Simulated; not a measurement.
# Te4Au4I4, PBE: a self-consistent calculation at fixed positions

Program: an electronic-structure code (development build), plane waves with its own PAW datasets. The cell is disordered. It was generated, and needn't be a real material.

## Input

Lengths are in Å, energies in eV and positions fractional. Keys for the starting density, mixing and convergence are left out.

```yaml
crystal:
  lattice:
    - [7.6214, 0.477061, 0.181801]
    - [0.65722, 7.130942, 0.40858]
    - [-1.084057, -0.802351, 7.488771]
  atoms:
    - { symbol: Te, position: [0.470955, 0.096651, 0.067643] }
    - { symbol: Te, position: [0.392778, 0.727743, 0.809298] }
    - { symbol: Te, position: [0.515543, 0.519849, 0.295869] }
    - { symbol: Te, position: [0.009325, 0.916684, 0.945559] }
    - { symbol: Au, position: [0.7913, 0.332691, 0.019764] }
    - { symbol: Au, position: [0.192619, 0.15676, 0.703078] }
    - { symbol: Au, position: [0.549651, 0.306885, 0.655153] }
    - { symbol: Au, position: [0.247602, 0.915423, 0.335226] }
    - { symbol: I, position: [0.855367, 0.149487, 0.40338] }
    - { symbol: I, position: [0.915005, 0.57842, 0.653564] }
    - { symbol: I, position: [0.16881, 0.476504, 0.024175] }
    - { symbol: I, position: [0.857701, 0.716596, 0.248479] }
kpoints:
  mp_grid: { grid: [3, 3, 3], shift: [0.5, 0.0, 0.0] }
magnetization:
  spin_polarized: false
scf:
  occupations: { method: fermi_dirac }
  lower_state_search: "off"
hamiltonian:
  pseudopotentials: { kind: paw }
  xc: pbe
basis:
  ecutwfc: 420
```

## Result

- Free energy: -110562.3097 eV per cell, -9213.5258 eV per atom (its zero depends on the PAW datasets)
- Energy extrapolated to zero smearing: -110562.1644 eV per cell
- Valence electrons: 208
- k-points at the start of the run: 14
- Spin: not polarised

Electrons near each atom are the smooth valence density's integral over a sphere (radii in Å: Te 1.40, Au 1.40, I 1.40). The spheres may overlap, only waves up to 11 Å⁻¹ are summed, and the values aren't ionic charges.

| Atom | Electrons |
|---|---|
| Te 1 | 13.80 |
| Te 2 | 13.82 |
| Te 3 | 13.83 |
| Te 4 | 13.82 |
| Au 5 | 17.57 |
| Au 6 | 17.56 |
| Au 7 | 17.55 |
| Au 8 | 17.55 |
| I 9 | 14.96 |
| I 10 | 14.97 |
| I 11 | 14.96 |
| I 12 | 14.98 |

Long-wave Fourier components of the smooth valence density, as the integral over the cell of the density times exp(-iG·r), in electrons:

| h k l | d, Å | Re | Im |
|---|---|---|---|
| 0 0 1 | 7.542 | 15.3 | -1.31 |
| 1 0 0 | 7.494 | 8.73 | -4.06 |
| 0 1 0 | 7.080 | -4.89 | -14.4 |
| 1 0 -1 | 5.659 | -12.0 | -6.16 |
| 1 1 0 | 5.577 | 21.7 | -9.86 |
| 0 1 -1 | 5.277 | -20.7 | 8.45 |
| 0 1 1 | 5.054 | 11.6 | -5.31 |
| 1 0 1 | 5.029 | 19.9 | -6.10 |
| 1 -1 0 | 4.803 | -6.04 | -37.6 |
| 1 1 -1 | 4.769 | -10.2 | 20.8 |
| 1 1 1 | 4.244 | -4.60 | 2.12 |
| 1 -1 -1 | 4.138 | -17.6 | 8.19 |
| 1 -1 1 | 3.969 | -14.7 | 10.6 |
| 0 0 2 | 3.771 | -12.0 | -3.48 |

This state isn't known to be the ground state.
